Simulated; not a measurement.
# Se2Yb2, a composed functional: a self-consistent calculation at fixed positions

Program: an electronic-structure code (development build), plane waves with its own PAW datasets. The cell is a known structure type with other elements put in, then strained and with its atoms displaced. It was generated, and needn't be a real material.

## Input

Lengths are in Å, energies in eV and positions fractional. Keys for the starting density, mixing and convergence are left out.

```yaml
crystal:
  lattice:
    - [4.849624, -0.003122, 0.00488]
    - [-0.003122, 4.850866, -0.009561]
    - [0.004264, -0.008354, 4.238888]
  atoms:
    - { symbol: Se, position: [0.978214, 0.005126, 0.964874] }
    - { symbol: Se, position: [0.549556, 0.492187, 0.015347] }
    - { symbol: Yb, position: [0.010055, 0.4563, 0.515778] }
    - { symbol: Yb, position: [0.537803, 0.025104, 0.526155] }
kpoints:
  mp_grid: { grid: [2, 2, 3], shift: [0, 0, 0] }
magnetization:
  spin_polarized: false
scf:
  occupations: { method: gaussian, width: 0.0318 }
hamiltonian:
  pseudopotentials: { kind: paw }
  xc: { exchange: pbe, correlation: pbe, exx: { coeff: 0.216 } }
basis:
  ecutwfc: 420
```

## Result

The hybrid ran on the mesh above. Its free energy and density were then corrected to a 4×4×4 mesh, by adding the change that a PBE run showed between the two meshes.

- Free energy: -38529.9586 eV per cell, -9632.4897 eV per atom (its zero depends on the PAW datasets)
- Valence electrons: 80
- k-points at the start of the run: 8
- Spin: not polarised

Electrons near each atom are the smooth valence density's integral over a sphere (radii in Å: Se 1.40, Yb 1.40). The spheres may overlap, only waves up to 11 Å⁻¹ are summed, and the values aren't ionic charges.

| Atom | Electrons |
|---|---|
| Se 1 | 15.12 |
| Se 2 | 15.09 |
| Yb 3 | 22.08 |
| Yb 4 | 22.09 |

Long-wave Fourier components of the smooth valence density, as its integral over the cell times exp(-iG·r), in electrons:

| h k l | d, Å | Re | Im |
|---|---|---|---|
| 0 1 0 | 4.851 | 0.52 | -9.83 |
| 1 0 0 | 4.850 | 1.07 | 9.57 |
| 0 0 1 | 4.239 | -12.3 | 6.75 |
| 1 -1 0 | 3.432 | -11.6 | 5.12 |
| 1 1 0 | 3.427 | -10.4 | 1.27 |
| 0 1 -1 | 3.198 | -1.46 | 1.61 |
| 1 0 1 | 3.195 | -0.96 | 4.58 |
| 1 0 -1 | 3.188 | 0.18 | -0.55 |
| 0 1 1 | 3.186 | 0.44 | 11.2 |
| 1 -1 1 | 2.673 | 47.2 | -10.8 |
| 1 1 -1 | 2.667 | 49.5 | -1.67 |
| 1 1 1 | 2.663 | 47.1 | -6.73 |
| 1 -1 -1 | 2.662 | 50.0 | -5.47 |
| 0 2 0 | 2.425 | 44.4 | 3.35 |

This state isn't known to be the ground state.
